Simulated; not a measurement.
# MoBr, PBE: a self-consistent calculation at fixed positions

Program: an electronic-structure code (development build), plane waves with its own PAW datasets. The cell is a known structure type with other elements put in, at an estimated volume. It was generated, and needn't be a real material.

## Input

Lengths are in Å, energies in eV and positions fractional. Keys for the starting density, mixing and convergence are left out.

```yaml
crystal:
  lattice:
    - [3.73522041, 0.0, 0.0]
    - [-1.8676097, 3.23479878, 0.0]
    - [0.0, 0.0, 3.64774322]
  atoms:
    - { symbol: Mo, position: [0.0, 0.0, 0.0], spin: 2, spin_axis: [1.0, 0.0, 0.0] }
    - { symbol: Br, position: [0.66667, 0.33333, 0.5] }
kpoints:
  mp_grid: { grid: [6, 6, 5], shift: [0.0, 0.0, 0.0] }
magnetization:
  noncollinear: true
  spin_orbit: false
  spin_spiral: { q: [0.091, 0.149, 0.347] }
scf:
  occupations: { method: fermi_dirac, width: 0.0353 }
hamiltonian:
  pseudopotentials: { kind: paw }
  xc: pbe
basis:
  ecutwfc: 420
```

## Result

- Free energy: -7736.6149 eV per cell, -3868.3075 eV per atom (its zero depends on the PAW datasets)
- Energy extrapolated to zero smearing: -7736.6104 eV per cell
- Valence electrons: 21
- k-points at the start of the run: 92
- Spin: spinor wavefunctions

Electrons near each atom are the smooth valence density's integral over a sphere (radii in Å: Mo 1.40, Br 1.40). The spheres may overlap, only waves up to 11 Å⁻¹ are summed, and the values aren't ionic charges. The spin moments are the program's own, under a smooth weight round each atom that overlaps its neighbours', so an atom can show some of a neighbour's spin and they needn't add up to the total. Each is in the spiral's frame at its atom.

| Atom | Electrons | Spin moment (x, y, z), μB |
|---|---|---|
| Mo 1 | 12.34 | 2.07, 0.00, 0.00 |
| Br 2 | 6.19 | 0.04, 0.00, 0.00 |

Long-wave Fourier components of the smooth valence density, as its integral over the cell times exp(-iG·r), in electrons:

| h k l | d, Å | Re | Im |
|---|---|---|---|
| 0 0 1 | 3.648 | 5.46 | 0.00 |
| 1 0 0 | 3.235 | 6.70 | 2.72 |
| 1 -1 0 | 3.235 | 6.69 | -2.71 |
| 0 1 0 | 3.235 | 6.70 | -2.72 |
| 0 1 1 | 2.420 | 6.82 | 1.46 |
| 0 1 -1 | 2.420 | 6.85 | 1.47 |
| 1 0 1 | 2.420 | 6.82 | -1.46 |
| 1 0 -1 | 2.420 | 6.85 | -1.47 |
| 1 -1 1 | 2.420 | 6.83 | 1.46 |
| 1 -1 -1 | 2.420 | 6.82 | 1.46 |
| 2 -1 0 | 1.868 | 4.39 | 0.00 |
| 1 1 0 | 1.868 | 4.40 | 0.00 |
| 1 -2 0 | 1.868 | 4.39 | 0.00 |
| 0 0 2 | 1.824 | 4.14 | 0.00 |

This state isn't known to be the ground state.
